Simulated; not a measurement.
# LuN, PBE with spin-orbit coupling: a self-consistent calculation at fixed positions

Program: an electronic-structure code (development build), plane waves with its own PAW datasets. The cell is a known structure type with other elements put in, at an estimated volume, with no exact symmetry. It was generated, and needn't be a real material.

## Input

Lengths are in Å, energies in eV and positions fractional. Keys for the starting density, mixing and convergence are left out.

```yaml
crystal:
  lattice:
    - [-0.00328074, 2.33497986, 2.34116654]
    - [2.32842534, -0.00150715, 2.33939295]
    - [2.32550846, 2.3302894, 0.00140972]
  atoms:
    - { symbol: Lu, position: [0.036315, 0.941681, 0.982332] }
    - { symbol: "N", position: [0.474782, 0.51916, 0.491108] }
kpoints:
  mp_grid: { grid: [7, 7, 7], shift: [0.0, 0.0, 0.5] }
magnetization:
  noncollinear: true
  spin_orbit: true
scf:
  occupations: { method: fermi_dirac, width: 0.149 }
hamiltonian:
  pseudopotentials: { kind: paw_fr }
  xc: pbe
basis:
  ecutwfc: 420
```

## Result

- Free energy: -15136.9152 eV per cell, -7568.4576 eV per atom (its zero depends on the PAW datasets)
- Energy extrapolated to zero smearing: -15136.9143 eV per cell
- Valence electrons: 30
- k-points at the start of the run: 172
- Spin: spinor wavefunctions, with every site's spin moment under 0.01 μB

Electrons near each atom are the smooth valence density's integral over a sphere (radii in Å: Lu 1.40, N 1.02). The spheres may overlap, only waves up to 11 Å⁻¹ are summed, and the values aren't ionic charges.

| Atom | Electrons |
|---|---|
| Lu 1 | 23.30 |
| N 2 | 4.97 |

Long-wave Fourier components of the smooth valence density, as its integral over the cell times exp(-iG·r), in electrons:

| h k l | d, Å | Re | Im |
|---|---|---|---|
| 1 0 0 | 2.699 | 12.6 | -4.16 |
| 0 1 0 | 2.696 | 11.9 | 6.18 |
| 1 1 1 | 2.694 | 12.4 | 3.68 |
| 0 0 1 | 2.691 | 12.8 | 1.61 |
| 1 1 0 | 2.340 | 17.1 | 2.10 |
| 1 0 1 | 2.333 | 17.0 | -1.09 |
| 0 1 1 | 2.329 | 15.5 | 6.42 |
| 2 1 1 | 1.653 | 11.2 | 0.55 |
| 0 1 -1 | 1.651 | 10.9 | 2.26 |
| 1 0 -1 | 1.651 | 10.7 | -3.14 |
| 1 -1 0 | 1.651 | 9.49 | -5.16 |
| 1 2 1 | 1.650 | 9.41 | 5.66 |
| 1 1 2 | 1.646 | 10.5 | 3.66 |
| 2 1 0 | 1.411 | 6.84 | -0.83 |

This state isn't known to be the ground state.
